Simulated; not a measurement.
# Ba2YbReO6, r2SCAN: a self-consistent calculation at fixed positions

Program: an electronic-structure code (development build), plane waves with its own PAW datasets. The cell is strained, with displaced atoms. It was generated, and needn't be a real material.

## Input

Lengths are in Å, energies in eV and positions fractional. Keys for the starting density, mixing and convergence are left out.

```yaml
crystal:
  lattice:
    - [-0.115395, 3.998054, 4.081506]
    - [4.173304, -0.163992, 4.130103]
    - [4.154963, 4.02831, -0.145651]
  atoms:
    - { symbol: Ba, position: [0.272097, 0.246717, 0.243486] }
    - { symbol: Ba, position: [0.75465, 0.738583, 0.764365] }
    - { symbol: Yb, position: [0.46878, 0.525921, 0.513551] }
    - { symbol: Re, position: [0.99339, 0.020296, 0.998014] }
    - { symbol: O, position: [0.73966, 0.2644, 0.247594] }
    - { symbol: O, position: [0.234084, 0.763068, 0.263172] }
    - { symbol: O, position: [0.233054, 0.755673, 0.748025] }
    - { symbol: O, position: [0.741789, 0.240256, 0.76593] }
    - { symbol: O, position: [0.240274, 0.251714, 0.731148] }
    - { symbol: O, position: [0.756704, 0.737733, 0.249139] }
kpoints:
  mp_grid: { grid: [4, 4, 4], shift: [0.5, 0.5, 0.5] }
magnetization:
  spin_polarized: false
scf:
  occupations: { method: fermi_dirac }
  lower_state_search: standard
hamiltonian:
  pseudopotentials: { kind: paw }
  xc: r2scan
basis:
  ecutwfc: 500
```

## Result

- Free energy: -40037.3569 eV per cell, -4003.7357 eV per atom (its zero depends on the PAW datasets)
- Energy extrapolated to zero smearing: -40037.2429 eV per cell
- Valence electrons: 95
- k-points at the start of the run: 32
- Spin: not polarised

Electrons near each atom are the smooth valence density's integral over a sphere (radii in Å: Ba 1.40, Yb 1.40, Re 1.40, O 0.95). The spheres may overlap, only waves up to 11 Å⁻¹ are summed, and the values aren't ionic charges.

| Atom | Electrons |
|---|---|
| Ba 1 | 7.38 |
| Ba 2 | 7.37 |
| Yb 3 | 22.88 |
| Re 4 | 13.66 |
| O 5 | 5.67 |
| O 6 | 5.75 |
| O 7 | 5.75 |
| O 8 | 5.73 |
| O 9 | 5.73 |
| O 10 | 5.68 |

Long-wave Fourier components of the smooth valence density, as the integral over the cell of the density times exp(-iG·r), in electrons:

| h k l | d, Å | Re | Im |
|---|---|---|---|
| 0 1 0 | 4.898 | -8.97 | 1.87 |
| 0 0 1 | 4.867 | -8.43 | 1.73 |
| 1 0 0 | 4.818 | -8.05 | -3.32 |
| 1 1 1 | 4.644 | -8.88 | 0.31 |
| 0 1 1 | 4.219 | 28.6 | -5.73 |
| 1 1 0 | 4.174 | 29.3 | 0.63 |
| 1 0 1 | 4.090 | 29.0 | 5.79 |
| 1 0 -1 | 3.004 | 21.4 | 5.74 |
| 0 1 -1 | 2.993 | 22.1 | -3.09 |
| 1 -1 0 | 2.986 | 21.0 | 3.89 |
| 1 2 1 | 2.932 | 21.1 | -6.45 |
| 1 1 2 | 2.889 | 21.0 | -1.17 |
| 2 1 1 | 2.854 | 20.7 | 0.79 |
| 1 -1 -1 | 2.564 | -5.23 | -5.23 |

This state isn't known to be the ground state.
